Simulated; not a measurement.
# N3Ca3B, PBE: a self-consistent calculation at fixed positions

Program: an electronic-structure code (development build), plane waves with its own PAW datasets. The cell is a slab in vacuum. It was generated, and needn't be a real material.

## Input

Lengths are in Å, energies in eV and positions fractional. Keys for the starting density, mixing and convergence are left out.

```yaml
crystal:
  lattice:
    - [3.476376, 0.0, 0.0]
    - [0.034386, 8.080667, 0.0]
    - [0.0, 0.0, 18.86260743]
  atoms:
    - { symbol: "N", position: [0.010181, 0.32629, 0.54467385] }
    - { symbol: "N", position: [0.979069, 0.670027, 0.54907825] }
    - { symbol: Ca, position: [0.518247, 0.282207, 0.45062699] }
    - { symbol: Ca, position: [0.542426, 0.713989, 0.46140141] }
    - { symbol: "N", position: [0.49193, 0.01283, 0.45199376] }
    - { symbol: Ca, position: [0.014741, 0.00207, 0.54937301] }
    - { symbol: B, position: [0.995193, 0.502665, 0.54930166] }
kpoints:
  mp_grid: { grid: [5, 3, 1], shift: [0.5, 0.5, 0.0] }
magnetization:
  spin_polarized: false
scf:
  occupations: { method: cold, width: 0.1145 }
  lower_state_search: "off"
hamiltonian:
  pseudopotentials: { kind: paw }
  xc: pbe
efield:
  axis: 3
  dipole_correction: true
basis:
  ecutwfc: 420
```

## Result

- Free energy: -6760.5104 eV per cell, -965.7872 eV per atom (its zero depends on the PAW datasets)
- Energy extrapolated to zero smearing: -6760.5090 eV per cell
- Valence electrons: 48
- k-points at the start of the run: 8
- Spin: not polarised

Electrons near each atom are the smooth valence density's integral over a sphere (radii in Å: N 1.02, Ca 1.40, B 1.15). The spheres may overlap, only waves up to 11 Å⁻¹ are summed, and the values aren't ionic charges.

| Atom | Electrons |
|---|---|
| N 1 | 4.90 |
| N 2 | 5.03 |
| Ca 3 | 8.64 |
| Ca 4 | 8.59 |
| N 5 | 4.60 |
| Ca 6 | 8.45 |
| B 7 | 4.03 |

Long-wave Fourier components of the smooth valence density, as its integral over the cell times exp(-iG·r), in electrons:

| h k l | d, Å | Re | Im |
|---|---|---|---|
| 0 0 1 | 18.863 | -45.2 | -0.01 |
| 0 0 2 | 9.431 | 37.7 | -0.02 |
| 0 1 0 | 8.081 | 2.76 | -0.59 |
| 0 1 1 | 7.428 | -3.35 | 0.24 |
| 0 1 -1 | 7.428 | -1.84 | 0.65 |
| 0 0 3 | 6.287 | -26.9 | 0.01 |
| 0 1 2 | 6.136 | 3.39 | 0.29 |
| 0 1 -2 | 6.136 | 0.80 | -0.40 |
| 0 1 3 | 4.962 | -2.80 | -0.85 |
| 0 1 -3 | 4.962 | 0.18 | -0.13 |
| 0 0 4 | 4.716 | 15.2 | 0.17 |
| 0 1 4 | 4.073 | 1.64 | 1.28 |
| 0 1 -4 | 4.073 | -0.93 | 0.83 |
| 0 2 0 | 4.040 | -4.46 | -1.32 |

This state isn't known to be the ground state.
